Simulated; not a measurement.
# K2S2Pd2, r2SCAN: a self-consistent calculation at fixed positions

Program: an electronic-structure code (development build), plane waves with its own PAW datasets. The cell is a known structure type with other elements put in, then strained and with its atoms displaced. It was generated, and needn't be a real material.

## Input

Lengths are in Å, energies in eV and positions fractional. Keys for the starting density, mixing and convergence are left out.

```yaml
crystal:
  lattice:
    - [3.165503, 3.892291, -0.073956]
    - [3.123211, -3.858412, 0.073687]
    - [0.000277, 0.121509, -6.308525]
  atoms:
    - { symbol: K, position: [0.379404, 0.638353, 0.74993] }
    - { symbol: K, position: [0.61996, 0.354981, 0.253875] }
    - { symbol: S, position: [0.782017, 0.218788, 0.748757] }
    - { symbol: S, position: [0.229231, 0.779976, 0.249014] }
    - { symbol: Pd, position: [0.98738, 0.008179, 0.998658] }
    - { symbol: Pd, position: [0.99868, 0.994606, 0.505588] }
kpoints:
  mp_grid: { grid: [4, 4, 3], shift: [0.0, 0.0, 0.5] }
magnetization:
  spin_polarized: false
scf:
  occupations: { method: fermi_dirac }
  lower_state_search: "off"
hamiltonian:
  pseudopotentials: { kind: paw }
  xc: r2scan
basis:
  ecutwfc: 500
```

## Result

- Free energy: -18871.9101 eV per cell, -3145.3183 eV per atom (its zero depends on the PAW datasets)
- Energy extrapolated to zero smearing: -18871.8402 eV per cell
- Valence electrons: 66
- k-points at the start of the run: 26
- Spin: not polarised

Electrons near each atom are the smooth valence density's integral over a sphere (radii in Å: K 1.40, S 1.32, Pd 1.40). The spheres may overlap, only waves up to 11 Å⁻¹ are summed, and the values aren't ionic charges.

| Atom | Electrons |
|---|---|
| K 1 | 7.85 |
| K 2 | 7.85 |
| S 3 | 5.44 |
| S 4 | 5.33 |
| Pd 5 | 17.21 |
| Pd 6 | 17.31 |

Long-wave Fourier components of the smooth valence density, as its integral over the cell times exp(-iG·r), in electrons:

| h k l | d, Å | Re | Im |
|---|---|---|---|
| 0 0 1 | 6.305 | -0.18 | 0.69 |
| 1 0 0 | 4.908 | 21.7 | 1.23 |
| 0 1 0 | 4.856 | 23.2 | -0.42 |
| 1 0 1 | 3.919 | 1.10 | 1.71 |
| 0 1 -1 | 3.893 | 2.31 | -1.44 |
| 1 -1 0 | 3.873 | 19.3 | 1.73 |
| 1 0 -1 | 3.829 | -1.01 | -0.06 |
| 0 1 1 | 3.803 | -2.17 | -0.56 |
| 1 -1 1 | 3.358 | -13.2 | 2.97 |
| 1 -1 -1 | 3.245 | 12.7 | 1.20 |
| 0 0 2 | 3.152 | 7.90 | -0.47 |
| 1 1 0 | 3.144 | 39.9 | 0.90 |
| 1 1 -1 | 2.814 | -1.21 | -0.70 |
| 1 1 1 | 2.813 | 1.03 | 0.35 |

This state isn't known to be the ground state.
